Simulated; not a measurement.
# Rh4Th2, HSE06: a self-consistent calculation at fixed positions

Program: an electronic-structure code (development build), plane waves with its own PAW datasets. The cell is a known structure type with other elements put in, at an estimated volume. It was generated, and needn't be a real material.

## Input

Lengths are in Å, energies in eV and positions fractional. Keys for the starting density, mixing and convergence are left out.

```yaml
crystal:
  lattice:
    - [0.0, 3.755351, 3.755351]
    - [3.755351, 0.0, 3.755351]
    - [3.755351, 3.755351, 0.0]
  atoms:
    - { symbol: Rh, position: [0.625, 0.625, 0.625] }
    - { symbol: Rh, position: [0.125, 0.625, 0.625] }
    - { symbol: Rh, position: [0.625, 0.625, 0.125] }
    - { symbol: Rh, position: [0.625, 0.125, 0.625] }
    - { symbol: Th, position: [0.0, 0.0, 0.0] }
    - { symbol: Th, position: [0.25, 0.25, 0.25] }
kpoints:
  mp_grid: { grid: [3, 3, 3], shift: [0, 0, 0] }
magnetization:
  spin_polarized: false
scf:
  occupations: { method: fermi_dirac }
hamiltonian:
  pseudopotentials: { kind: paw }
  xc: hse06
basis:
  ecutwfc: 420
```

## Result

The hybrid ran on the mesh above. Its free energy and density were then corrected to a 4×4×4 mesh, by adding the change that a PBE run showed between the two meshes.

- Free energy: -52095.9625 eV per cell, -8682.6604 eV per atom (its zero depends on the PAW datasets)
- Valence electrons: 92
- k-points at the start of the run: 4
- Spin: not polarised

Electrons near each atom are the smooth valence density's integral over a sphere (radii in Å: Rh 1.40, Th 1.40). The spheres may overlap, only waves up to 11 Å⁻¹ are summed, and the values aren't ionic charges.

| Atom | Electrons |
|---|---|
| Rh 1 | 16.59 |
| Rh 2 | 16.59 |
| Rh 3 | 16.59 |
| Rh 4 | 16.59 |
| Th 5 | 8.68 |
| Th 6 | 8.68 |

Long-wave Fourier components of the smooth valence density, as the integral over the cell of the density times exp(-iG·r), in electrons:

| h k l | d, Å | Re | Im |
|---|---|---|---|
| 1 1 1 | 4.336 | -12.5 | -12.5 |
| 0 0 1 | 4.336 | -12.5 | 12.5 |
| 0 1 0 | 4.336 | -12.5 | 12.5 |
| 1 0 0 | 4.336 | -12.5 | 12.5 |
| 1 1 2 | 2.655 | 5.54 | 0.00 |
| 1 -1 0 | 2.655 | 5.54 | 0.00 |
| 0 1 -1 | 2.655 | 5.54 | 0.00 |
| 1 0 -1 | 2.655 | 5.54 | 0.00 |
| 1 2 1 | 2.655 | 5.54 | 0.00 |
| 2 1 1 | 2.655 | 5.54 | 0.00 |
| 0 2 1 | 2.265 | 13.0 | 13.0 |
| 1 2 0 | 2.265 | 13.0 | 13.0 |
| 1 2 2 | 2.265 | 13.0 | -13.0 |
| 1 -1 1 | 2.265 | 13.0 | -13.0 |

This state isn't known to be the ground state.
